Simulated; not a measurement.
# Hg2Lu2, PBE: a self-consistent calculation at fixed positions

Program: an electronic-structure code (development build), plane waves with its own PAW datasets. The cell is a known structure type with other elements put in, at an estimated volume, with no exact symmetry. It was generated, and needn't be a real material.

## Input

Lengths are in Å, energies in eV and positions fractional. Keys for the starting density, mixing and convergence are left out.

```yaml
crystal:
  lattice:
    - [6.95854963, 0.08152228, -0.09580556]
    - [0.04076163, 3.42389027, -0.02727923]
    - [-0.04790328, -0.02727923, 3.47188055]
  atoms:
    - { symbol: Hg, position: [0.003432, 0.98721, 0.973227] }
    - { symbol: Hg, position: [0.499451, 0.998622, 0.991504] }
    - { symbol: Lu, position: [0.27744, 0.449178, 0.546658] }
    - { symbol: Lu, position: [0.756315, 0.484792, 0.49641] }
kpoints:
  mp_grid: { grid: [3, 5, 5], shift: [0.5, 0.0, 0.5] }
magnetization:
  spin_polarized: false
scf:
  occupations: { method: fermi_dirac }
  lower_state_search: "off"
hamiltonian:
  pseudopotentials: { kind: paw }
  xc: pbe
basis:
  ecutwfc: 420
```

## Result

- Free energy: -57092.5024 eV per cell, -14273.1256 eV per atom (its zero depends on the PAW datasets)
- Energy extrapolated to zero smearing: -57092.4513 eV per cell
- Valence electrons: 90
- k-points at the start of the run: 38
- Spin: not polarised

Electrons near each atom are the smooth valence density's integral over a sphere (radii in Å: Hg 1.40, Lu 1.40). The spheres may overlap, only waves up to 11 Å⁻¹ are summed, and the values aren't ionic charges.

| Atom | Electrons |
|---|---|
| Hg 1 | 18.83 |
| Hg 2 | 18.95 |
| Lu 3 | 23.06 |
| Lu 4 | 22.99 |

Long-wave Fourier components of the smooth valence density, as its integral over the cell times exp(-iG·r), in electrons:

| h k l | d, Å | Re | Im |
|---|---|---|---|
| 1 0 0 | 6.955 | -3.02 | -0.14 |
| 2 0 0 | 3.478 | -8.08 | 7.29 |
| 0 0 1 | 3.471 | -8.66 | 8.07 |
| 0 1 0 | 3.423 | -8.23 | -6.34 |
| 1 0 -1 | 3.140 | -3.44 | -1.89 |
| 1 1 0 | 3.100 | -1.60 | 0.45 |
| 1 0 1 | 3.072 | 7.42 | -0.71 |
| 1 -1 0 | 3.043 | 5.79 | -3.13 |
| 2 0 -1 | 2.491 | 50.7 | -4.98 |
| 2 1 0 | 2.468 | 50.6 | 0.41 |
| 0 1 -1 | 2.456 | 47.6 | 8.34 |
| 2 0 1 | 2.424 | 46.7 | -7.81 |
| 0 1 1 | 2.419 | 49.3 | 5.22 |
| 2 -1 0 | 2.412 | 46.1 | -12.9 |

This state isn't known to be the ground state.
